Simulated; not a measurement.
# K2Sb2Mn, PBE: a self-consistent calculation at fixed positions

Program: an electronic-structure code (development build), plane waves with its own PAW datasets. The cell is a crystal's, with a point defect. It was generated, and needn't be a real material.

## Input

Lengths are in Å, energies in eV and positions fractional. Keys for the starting density, mixing and convergence are left out.

```yaml
crystal:
  lattice:
    - [4.562127, -0.089574, 0.06399]
    - [-0.089574, 4.67301, 0.012897]
    - [0.112262, 0.022625, 7.968406]
  atoms:
    - { symbol: K, position: [0.976068, 0.476131, 0.641734] }
    - { symbol: K, position: [0.505044, 0.022955, 0.377684] }
    - { symbol: Sb, position: [0.01612, 0.577062, 0.171494] }
    - { symbol: Sb, position: [0.486695, 0.02558, 0.84805] }
    - { symbol: Mn, position: [0.464487, 0.512635, 0.038952] }
kpoints:
  mp_grid: { grid: [4, 4, 3], shift: [0.5, 0.5, 0.0] }
magnetization:
  spin_polarized: false
scf:
  occupations: { method: fermi_dirac }
  lower_state_search: "off"
hamiltonian:
  pseudopotentials: { kind: paw }
  xc: pbe
basis:
  ecutwfc: 420
```

## Result

- Free energy: -19942.2914 eV per cell, -3988.4583 eV per atom (its zero depends on the PAW datasets)
- Energy extrapolated to zero smearing: -19942.1812 eV per cell
- Valence electrons: 63
- k-points at the start of the run: 24
- Spin: not polarised

Electrons near each atom are the smooth valence density's integral over a sphere (radii in Å: K 1.40, Sb 1.40, Mn 1.40). The spheres may overlap, only waves up to 11 Å⁻¹ are summed, and the values aren't ionic charges.

| Atom | Electrons |
|---|---|
| K 1 | 7.84 |
| K 2 | 7.84 |
| Sb 3 | 13.22 |
| Sb 4 | 13.03 |
| Mn 5 | 14.40 |

Long-wave Fourier components of the smooth valence density, as its integral over the cell times exp(-iG·r), in electrons:

| h k l | d, Å | Re | Im |
|---|---|---|---|
| 0 0 1 | 7.966 | 17.5 | -3.65 |
| 0 1 0 | 4.670 | -11.4 | 2.63 |
| 1 0 0 | 4.558 | -12.4 | -3.77 |
| 0 1 1 | 4.040 | -4.30 | 14.7 |
| 0 1 -1 | 4.018 | -16.8 | -7.70 |
| 1 0 1 | 4.005 | -13.4 | -10.8 |
| 0 0 2 | 3.983 | -0.33 | -4.30 |
| 1 0 -1 | 3.909 | -10.3 | 2.04 |
| 1 -1 0 | 3.327 | -18.7 | -3.20 |
| 1 1 0 | 3.200 | -16.8 | 6.85 |
| 1 -1 1 | 3.088 | 6.92 | -1.97 |
| 1 -1 -1 | 3.053 | 8.52 | 3.36 |
| 1 0 2 | 3.042 | -12.7 | -22.5 |
| 0 1 2 | 3.040 | -1.33 | 28.7 |

This state isn't known to be the ground state.
